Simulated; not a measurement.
# P2Cu2Hf2, a composed functional: a self-consistent calculation at fixed positions

Program: an electronic-structure code (development build), plane waves with its own PAW datasets. The cell is strained, with displaced atoms. It was generated, and needn't be a real material.

## Input

Lengths are in Å, energies in eV and positions fractional. Keys for the starting density, mixing and convergence are left out.

```yaml
crystal:
  lattice:
    - [5.533752, 2.994257, -0.112474]
    - [-1.999552, 3.262669, -0.013546]
    - [1.686895, 3.056795, 6.09021]
  atoms:
    - { symbol: P, position: [0.052011, 0.38872, 0.243336] }
    - { symbol: P, position: [0.553974, 0.870592, 0.233709] }
    - { symbol: Cu, position: [0.333909, 0.684395, 0.634133], spin: 1.0 }
    - { symbol: Cu, position: [0.849943, 0.199371, 0.640197], spin: 1.0 }
    - { symbol: Hf, position: [0.990535, 0.993088, 0.997916] }
    - { symbol: Hf, position: [0.488219, 0.499476, 0.007598] }
kpoints:
  mp_grid: { grid: [2, 3, 2], shift: [0, 0, 0] }
magnetization:
  spin_polarized: true
scf:
  occupations: { method: fermi_dirac }
hamiltonian:
  pseudopotentials: { kind: paw }
  xc: { preset: r2scan0, exx: 0.124 }
basis:
  ecutwfc: 500
```

## Result

The hybrid ran on the mesh above. Its free energy and density were then corrected to a 3×5×3 mesh, by adding the change that an r2SCAN run showed between the two meshes.

- Free energy: -46239.4308 eV per cell, -7706.5718 eV per atom (its zero depends on the PAW datasets)
- Valence electrons: 100
- k-points at the start of the run: 8
- Spin: collinear, with every site's spin moment under 0.01 μB

Electrons near each atom are the smooth valence density's integral over a sphere (radii in Å: P 1.39, Cu 1.40, Hf 1.40). The spheres may overlap, only waves up to 11 Å⁻¹ are summed, and the values aren't ionic charges.

| Atom | Electrons |
|---|---|
| P 1 | 4.61 |
| P 2 | 4.68 |
| Cu 3 | 18.21 |
| Cu 4 | 18.24 |
| Hf 5 | 23.73 |
| Hf 6 | 23.81 |

Long-wave Fourier components of the smooth valence density, as its integral over the cell times exp(-iG·r), in electrons:

| h k l | d, Å | Re | Im |
|---|---|---|---|
| 0 0 1 | 6.150 | 23.7 | 18.0 |
| 1 0 0 | 5.675 | 1.52 | -1.24 |
| 1 0 1 | 5.515 | -0.55 | 3.49 |
| 0 1 0 | 3.658 | -1.61 | 0.49 |
| 0 1 1 | 3.640 | 2.12 | 1.31 |
| 1 0 -1 | 3.490 | -0.98 | -1.65 |
| 1 0 2 | 3.379 | -1.87 | 0.26 |
| 1 -1 0 | 3.345 | 16.8 | 30.5 |
| 1 1 1 | 3.189 | 19.6 | 32.4 |
| 2 0 1 | 3.140 | 20.2 | -25.9 |
| 0 0 2 | 3.075 | 26.6 | -31.2 |
| 1 -1 -1 | 2.953 | 59.8 | -1.21 |
| 1 -1 1 | 2.925 | 30.1 | -25.3 |
| 1 1 0 | 2.860 | 58.2 | -3.93 |

This state isn't known to be the ground state.
